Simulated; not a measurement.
# Zr2Si2Se2, a composed functional: a self-consistent calculation at fixed positions

Program: an electronic-structure code (development build), plane waves with its own PAW datasets. The cell is a known structure type with other elements put in, then strained and with its atoms displaced. It was generated, and needn't be a real material.

## Input

Lengths are in Å, energies in eV and positions fractional. Keys for the starting density, mixing and convergence are left out.

```yaml
crystal:
  lattice:
    - [3.641805, -0.017268, -0.005466]
    - [-0.017268, 3.653686, 0.006438]
    - [-0.012527, 0.014756, 8.338273]
  atoms:
    - { symbol: Zr, position: [0.988716, 0.481723, 0.26251] }
    - { symbol: Zr, position: [0.517507, 0.031205, 0.758154] }
    - { symbol: Si, position: [0.986064, 0.010847, 0.009564] }
    - { symbol: Si, position: [0.480533, 0.463659, 0.003255] }
    - { symbol: Se, position: [0.010834, 0.435886, 0.616453] }
    - { symbol: Se, position: [0.489557, 0.014625, 0.370378] }
kpoints:
  mp_grid: { grid: [5, 5, 2], shift: [0.5, 0.5, 0.5] }
magnetization:
  spin_polarized: false
scf:
  occupations: { method: fermi_dirac, width: 0.016 }
  lower_state_search: "off"
hamiltonian:
  pseudopotentials: { kind: paw }
  xc: { exchange: slater, correlation: lda }
basis:
  ecutwfc: 420
```

## Result

- Free energy: -20145.1549 eV per cell, -3357.5258 eV per atom (its zero depends on the PAW datasets)
- Energy extrapolated to zero smearing: -20145.1549 eV per cell
- Valence electrons: 64
- k-points at the start of the run: 25
- Spin: not polarised

Electrons near each atom are the smooth valence density's integral over a sphere (radii in Å: Zr 1.40, Si 1.40, Se 1.40). The spheres may overlap, only waves up to 11 Å⁻¹ are summed, and the values aren't ionic charges.

| Atom | Electrons |
|---|---|
| Zr 1 | 10.16 |
| Zr 2 | 10.16 |
| Si 3 | 3.57 |
| Si 4 | 3.58 |
| Se 5 | 15.17 |
| Se 6 | 15.21 |

Long-wave Fourier components of the smooth valence density, as the integral over the cell of the density times exp(-iG·r), in electrons:

| h k l | d, Å | Re | Im |
|---|---|---|---|
| 0 0 1 | 8.338 | -15.0 | -1.14 |
| 0 0 2 | 4.169 | -11.1 | 1.79 |
| 0 1 0 | 3.654 | 0.87 | -8.73 |
| 1 0 0 | 3.642 | 0.03 | -0.37 |
| 0 1 1 | 3.351 | 3.73 | 1.12 |
| 0 1 -1 | 3.342 | -1.93 | 6.22 |
| 1 0 -1 | 3.341 | -1.24 | -1.87 |
| 1 0 1 | 3.334 | -1.81 | 4.03 |
| 0 0 3 | 2.779 | 15.9 | 1.52 |
| 0 1 2 | 2.752 | -4.42 | 20.4 |
| 1 0 -2 | 2.747 | 1.84 | 19.3 |
| 0 1 -2 | 2.743 | 1.34 | -18.3 |
| 1 0 2 | 2.739 | 1.54 | -21.3 |
| 1 -1 0 | 2.591 | -26.9 | 2.73 |

This state isn't known to be the ground state.
